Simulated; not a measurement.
# O4F4In4, PBE: a self-consistent calculation at fixed positions

Program: an electronic-structure code (development build), plane waves with its own PAW datasets. The cell is strained, with displaced atoms. It was generated, and needn't be a real material.

## Input

Lengths are in Å, energies in eV and positions fractional. Keys for the starting density, mixing and convergence are left out.

```yaml
crystal:
  lattice:
    - [-4.087064, 0.035032, 3.442941]
    - [4.126714, -0.095903, 3.49001]
    - [-0.05998, 4.87163, 3.422433]
  atoms:
    - { symbol: O, position: [0.711502, 0.971384, 0.528278] }
    - { symbol: O, position: [0.01281, 0.284258, 0.956025] }
    - { symbol: O, position: [0.293047, 0.01544, 0.449717] }
    - { symbol: O, position: [0.969681, 0.75491, 0.002181] }
    - { symbol: F, position: [0.517777, 0.529255, 0.974783] }
    - { symbol: F, position: [0.007561, 0.488921, 0.498348] }
    - { symbol: F, position: [0.51423, 0.515971, 0.465954] }
    - { symbol: F, position: [0.548214, 0.01527, 0.968053] }
    - { symbol: In, position: [0.651988, 0.326932, 0.26918] }
    - { symbol: In, position: [0.079062, 0.921845, 0.242567] }
    - { symbol: In, position: [0.339018, 0.666889, 0.751723] }
    - { symbol: In, position: [0.926359, 0.060316, 0.764185] }
kpoints:
  mp_grid: { grid: [4, 4, 4], shift: [0.0, 0.5, 0.5] }
magnetization:
  spin_polarized: false
scf:
  occupations: { method: fermi_dirac }
  lower_state_search: "off"
hamiltonian:
  pseudopotentials: { kind: paw }
  xc: pbe
basis:
  ecutwfc: 420
```

## Result

- Free energy: -27893.5518 eV per cell, -2324.4627 eV per atom (its zero depends on the PAW datasets)
- Energy extrapolated to zero smearing: -27893.5518 eV per cell
- Valence electrons: 104
- k-points at the start of the run: 32
- Spin: not polarised

Electrons near each atom are the smooth valence density's integral over a sphere (radii in Å: O 0.95, F 0.96, In 1.40). The spheres may overlap, only waves up to 11 Å⁻¹ are summed, and the values aren't ionic charges.

| Atom | Electrons |
|---|---|
| O 1 | 5.79 |
| O 2 | 5.76 |
| O 3 | 5.79 |
| O 4 | 5.83 |
| F 5 | 6.80 |
| F 6 | 6.73 |
| F 7 | 6.85 |
| F 8 | 6.83 |
| In 9 | 12.14 |
| In 10 | 11.56 |
| In 11 | 12.06 |
| In 12 | 12.35 |

Long-wave Fourier components of the smooth valence density, as its integral over the cell times exp(-iG·r), in electrons:

| h k l | d, Å | Re | Im |
|---|---|---|---|
| 0 0 1 | 4.900 | 0.34 | 1.62 |
| 0 1 0 | 4.748 | 5.56 | 2.13 |
| 1 0 1 | 4.654 | 7.08 | 3.10 |
| 1 0 0 | 4.626 | 2.18 | 2.94 |
| 0 1 1 | 4.613 | -4.73 | 1.95 |
| 1 -1 0 | 4.105 | 2.05 | 1.82 |
| 1 1 1 | 3.466 | 1.61 | 0.52 |
| 1 -1 1 | 3.197 | -27.4 | 1.02 |
| 1 -1 -1 | 3.098 | 32.3 | 2.18 |
| 1 1 0 | 2.853 | 23.5 | 0.68 |
| 0 1 -1 | 2.828 | 8.08 | 0.34 |
| 1 1 2 | 2.807 | -27.1 | 2.60 |
| 1 0 2 | 2.785 | -6.75 | -0.50 |
| 1 0 -1 | 2.767 | -1.41 | 0.63 |

This state isn't known to be the ground state.
